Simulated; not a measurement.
# La2Rb2O4, r2SCAN: a self-consistent calculation at fixed positions

Program: an electronic-structure code (development build), plane waves with its own PAW datasets. The cell is a slab in vacuum. It was generated, and needn't be a real material.

## Input

Lengths are in Å, energies in eV and positions fractional. Keys for the starting density, mixing and convergence are left out.

```yaml
crystal:
  lattice:
    - [3.648663, 0.0, 0.0]
    - [-0.062024, 7.532786, 0.0]
    - [0.0, 0.0, 13.334342]
  atoms:
    - { symbol: La, position: [0.76757, 0.381698, 0.101986] }
    - { symbol: La, position: [0.297562, 0.151799, 0.286438] }
    - { symbol: Rb, position: [0.797303, 0.882567, 0.105937] }
    - { symbol: Rb, position: [0.256296, 0.644768, 0.296058] }
    - { symbol: O, position: [0.246184, 0.576005, 0.074429] }
    - { symbol: O, position: [0.81621, 0.331693, 0.257207] }
    - { symbol: O, position: [0.278981, 0.213148, 0.111698] }
    - { symbol: O, position: [0.804255, 0.984024, 0.318183] }
kpoints:
  mp_grid: { grid: [5, 3, 1], shift: [0.5, 0.5, 0.0] }
magnetization:
  spin_polarized: false
scf:
  occupations: { method: fermi_dirac }
  lower_state_search: "off"
hamiltonian:
  pseudopotentials: { kind: paw }
  xc: r2scan
basis:
  ecutwfc: 500
```

## Result

- Free energy: -21368.3615 eV per cell, -2671.0452 eV per atom (its zero depends on the PAW datasets)
- Energy extrapolated to zero smearing: -21368.3615 eV per cell
- Valence electrons: 64
- k-points at the start of the run: 8
- Spin: not polarised

Electrons near each atom are the smooth valence density's integral over a sphere (radii in Å: La 1.40, Rb 1.40, O 0.95). The spheres may overlap, only waves up to 11 Å⁻¹ are summed, and the values aren't ionic charges.

| Atom | Electrons |
|---|---|
| La 1 | 8.63 |
| La 2 | 8.51 |
| Rb 3 | 7.49 |
| Rb 4 | 7.48 |
| O 5 | 5.64 |
| O 6 | 5.81 |
| O 7 | 5.76 |
| O 8 | 5.69 |

Long-wave Fourier components of the smooth valence density, as its integral over the cell times exp(-iG·r), in electrons:

| h k l | d, Å | Re | Im |
|---|---|---|---|
| 0 0 1 | 13.334 | 17.5 | -47.7 |
| 0 1 0 | 7.533 | -1.38 | -9.81 |
| 0 0 2 | 6.667 | -14.9 | -13.3 |
| 0 1 1 | 6.559 | -15.6 | -3.88 |
| 0 1 -1 | 6.559 | 1.90 | -1.65 |
| 0 1 2 | 4.992 | -8.65 | 13.1 |
| 0 1 -2 | 4.992 | -0.52 | -1.12 |
| 0 0 3 | 4.445 | 8.36 | -6.04 |
| 0 1 3 | 3.828 | 5.60 | 6.25 |
| 0 1 -3 | 3.828 | -0.32 | -0.10 |
| 0 2 0 | 3.766 | -1.34 | -0.71 |
| 1 0 0 | 3.648 | 3.35 | -0.66 |
| 0 2 1 | 3.625 | -2.71 | 6.53 |
| 0 2 -1 | 3.625 | -0.04 | 2.50 |

This state isn't known to be the ground state.
